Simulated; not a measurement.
# NiSbDy, PBE +U: a self-consistent calculation at fixed positions

Program: an electronic-structure code (development build), plane waves with its own PAW datasets. The cell matches entry 1524279 of the Crystallography Open Database, at 1.010 times its volume per atom.

## Input

Lengths are in Å, energies in eV and positions fractional. Keys for the starting density, mixing and convergence are left out.

```yaml
crystal:
  lattice:
    - [0.0, 3.16409341, 3.16409341]
    - [3.16409341, 0.0, 3.16409341]
    - [3.16409341, 3.16409341, 0.0]
  atoms:
    - { symbol: Ni, position: [0.25, 0.25, 0.25], spin: 2.0 }
    - { symbol: Sb, position: [0.0, 0.0, 0.0] }
    - { symbol: Dy, position: [0.5, 0.5, 0.5], spin: -5.0 }
kpoints:
  mp_grid: { grid: [5, 5, 5], shift: [0.0, 0.0, 0.0] }
magnetization:
  spin_polarized: true
scf:
  occupations: { method: cold, width: 0.0143 }
hamiltonian:
  pseudopotentials: { kind: paw }
  xc: pbe
  hubbard:
    projectors: all-electron-ortho-atomic
    sites:
      - { species: Dy, l: f, u_eff: 4.95 }
      - { species: Ni, l: d, u_eff: 3.2 }
basis:
  ecutwfc: 420
```

## Result

- Free energy: -22930.1312 eV per cell, -7643.3771 eV per atom (its zero depends on the PAW datasets)
- Energy extrapolated to zero smearing: -22930.1311 eV per cell
- Valence electrons: 53
- k-points at the start of the run: 63 (the crystal's symmetry wasn't imposed)
- Spin: collinear
- Total spin moment of the cell: about -5.0 μB

Electrons near each atom are the smooth valence density's integral over a sphere (radii in Å: Ni 1.38, Sb 1.40, Dy 1.40). The spheres may overlap, only waves up to 11 Å⁻¹ are summed, and the values aren't ionic charges. The spin moments are the program's own, from other spheres that don't overlap.

| Atom | Electrons | Spin moment, μB |
|---|---|---|
| Ni 1 | 17.84 | 0.05 |
| Sb 2 | 13.28 | 0.03 |
| Dy 3 | 17.85 | -5.01 |

Long-wave Fourier components of the smooth valence density, as its integral over the cell times exp(-iG·r), in electrons:

| h k l | d, Å | Re | Im |
|---|---|---|---|
| 0 0 1 | 3.654 | -3.87 | -14.9 |
| 0 1 0 | 3.654 | -3.87 | -14.9 |
| 1 0 0 | 3.654 | -3.87 | -14.9 |
| 1 1 1 | 3.654 | -3.88 | 14.9 |
| 0 1 1 | 3.164 | 8.19 | 0.00 |
| 1 0 1 | 3.164 | 8.19 | 0.00 |
| 1 1 0 | 3.164 | 8.19 | 0.00 |
| 0 1 -1 | 2.237 | 27.7 | 0.00 |
| 1 0 -1 | 2.237 | 27.7 | 0.00 |
| 1 1 2 | 2.237 | 27.7 | 0.00 |
| 1 -1 0 | 2.237 | 27.7 | 0.00 |
| 1 2 1 | 2.237 | 27.7 | 0.00 |
| 2 1 1 | 2.237 | 27.7 | 0.00 |
| 0 1 2 | 1.908 | -2.51 | 10.0 |

This state isn't known to be the ground state. An open f shell has many self-consistent states, and a run often ends in a higher one.
